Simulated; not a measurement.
# O6Si2Sc2, a composed functional: a self-consistent calculation at fixed positions

Program: an electronic-structure code (development build), plane waves with its own PAW datasets. The cell is a known structure type with other elements put in, then strained and with its atoms displaced. It was generated, and needn't be a real material.

## Input

Lengths are in Å, energies in eV and positions fractional. Keys for the starting density, mixing and convergence are left out.

```yaml
crystal:
  lattice:
    - [5.177493, -0.004329, 0.008238]
    - [-2.592496, 4.480698, -0.004992]
    - [-2.581169, 1.493929, 5.532783]
  atoms:
    - { symbol: O, position: [0.931722, 0.754596, 0.70305] }
    - { symbol: O, position: [0.242199, 0.47505, 0.71962] }
    - { symbol: O, position: [0.510152, 0.034641, 0.718447] }
    - { symbol: O, position: [0.041094, 0.26763, 0.210675] }
    - { symbol: O, position: [0.79571, 0.545174, 0.258832] }
    - { symbol: O, position: [0.482662, 0.967305, 0.255892] }
    - { symbol: Si, position: [0.230833, 0.746822, 0.72803] }
    - { symbol: Si, position: [0.772589, 0.281135, 0.237957] }
    - { symbol: Sc, position: [0.985137, 0.982079, 0.021005] }
    - { symbol: Sc, position: [0.444237, 0.495239, 0.481821] }
kpoints:
  mp_grid: { grid: [4, 4, 3], shift: [0.0, 0.0, 0.0] }
magnetization:
  spin_polarized: false
scf:
  occupations: { method: tetrahedron }
  lower_state_search: "off"
hamiltonian:
  pseudopotentials: { kind: paw }
  xc: { exchange: r2scan, correlation: pbe }
basis:
  ecutwfc: 500
```

## Result

- Free energy: -8978.0660 eV per cell, -897.8066 eV per atom (its zero depends on the PAW datasets)
- Valence electrons: 66
- k-points at the start of the run: 26
- Spin: not polarised

Electrons near each atom are the smooth valence density's integral over a sphere (radii in Å: O 0.95, Si 1.40, Sc 1.40). The spheres may overlap, only waves up to 11 Å⁻¹ are summed, and the values aren't ionic charges.

| Atom | Electrons |
|---|---|
| O 1 | 5.92 |
| O 2 | 6.00 |
| O 3 | 5.96 |
| O 4 | 5.99 |
| O 5 | 6.09 |
| O 6 | 5.89 |
| Si 7 | 8.43 |
| Si 8 | 8.49 |
| Sc 9 | 9.49 |
| Sc 10 | 9.53 |

Long-wave Fourier components of the smooth valence density, as its integral over the cell times exp(-iG·r), in electrons:

| h k l | d, Å | Re | Im |
|---|---|---|---|
| 0 0 1 | 5.537 | -3.12 | -2.38 |
| 1 0 0 | 4.328 | 2.06 | -1.60 |
| 1 -1 -1 | 4.327 | 0.31 | -0.82 |
| 0 1 0 | 4.325 | -0.81 | 1.38 |
| 1 -1 0 | 3.952 | 4.71 | 2.19 |
| 0 1 1 | 3.941 | 6.06 | -1.04 |
| 1 0 -1 | 3.938 | 6.47 | 5.03 |
| 1 0 1 | 3.049 | 20.0 | 1.13 |
| 0 1 -1 | 3.046 | 19.3 | -2.01 |
| 1 -1 -2 | 3.043 | 18.8 | 2.17 |
| 0 0 2 | 2.769 | -14.2 | -7.60 |
| 1 -1 1 | 2.674 | 1.42 | 0.11 |
| 0 1 2 | 2.668 | 0.34 | -2.71 |
| 1 0 -2 | 2.665 | 0.95 | 3.61 |

This state isn't known to be the ground state.
